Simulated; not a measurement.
# Mo2Ta2N2, HSE06: a self-consistent calculation at fixed positions

Program: an electronic-structure code (development build), plane waves with its own PAW datasets. The cell is strained, with displaced atoms. It was generated, and needn't be a real material.

## Input

Lengths are in Å, energies in eV and positions fractional. Keys for the starting density, mixing and convergence are left out.

```yaml
crystal:
  lattice:
    - [3.089351, 0.010855, -0.132649]
    - [0.010855, 3.034208, 0.024761]
    - [-0.335819, 0.062686, 7.953583]
  atoms:
    - { symbol: Mo, position: [0.008959, 0.512099, 0.895151] }
    - { symbol: Mo, position: [0.511834, 0.007569, 0.109868] }
    - { symbol: Ta, position: [0.018922, 0.48337, 0.325989] }
    - { symbol: Ta, position: [0.518853, 0.009234, 0.672553] }
    - { symbol: "N", position: [0.997523, 0.484128, 0.620131] }
    - { symbol: "N", position: [0.492961, 0.975315, 0.383517] }
kpoints:
  mp_grid: { grid: [4, 4, 1], shift: [0, 0, 0] }
magnetization:
  spin_polarized: false
scf:
  occupations: { method: fermi_dirac }
hamiltonian:
  pseudopotentials: { kind: paw }
  xc: hse06
basis:
  ecutwfc: 420
```

## Result

The hybrid ran on the mesh above. Its free energy and density were then corrected to a 6×6×3 mesh, by adding the change that a PBE run showed between the two meshes.

- Free energy: -30553.4017 eV per cell, -5092.2336 eV per atom (its zero depends on the PAW datasets)
- Valence electrons: 64
- k-points at the start of the run: 10
- Spin: not polarised

Electrons near each atom are the smooth valence density's integral over a sphere (radii in Å: Mo 1.40, Ta 1.40, N 1.02). The spheres may overlap, only waves up to 11 Å⁻¹ are summed, and the values aren't ionic charges.

| Atom | Electrons |
|---|---|
| Mo 1 | 12.95 |
| Mo 2 | 12.99 |
| Ta 3 | 11.53 |
| Ta 4 | 11.51 |
| N 5 | 5.10 |
| N 6 | 5.10 |

Long-wave Fourier components of the smooth valence density, as its integral over the cell times exp(-iG·r), in electrons:

| h k l | d, Å | Re | Im |
|---|---|---|---|
| 0 0 1 | 7.931 | 2.28 | -0.29 |
| 0 0 2 | 3.966 | -4.77 | -0.25 |
| 1 0 0 | 3.081 | 0.01 | 0.10 |
| 0 1 0 | 3.034 | 0.01 | -0.68 |
| 1 0 -1 | 2.958 | 1.16 | -2.46 |
| 0 1 1 | 2.849 | -0.47 | -2.06 |
| 0 1 -1 | 2.818 | 0.03 | 3.01 |
| 1 0 1 | 2.793 | -0.59 | 2.77 |
| 0 0 3 | 2.644 | 8.58 | 0.31 |
| 1 0 -2 | 2.540 | -1.85 | -14.9 |
| 0 1 2 | 2.429 | -1.44 | -13.4 |
| 0 1 -2 | 2.391 | 1.07 | 14.1 |
| 1 0 2 | 2.338 | 1.93 | 12.9 |
| 1 1 0 | 2.171 | -22.5 | 1.27 |

This state isn't known to be the ground state.
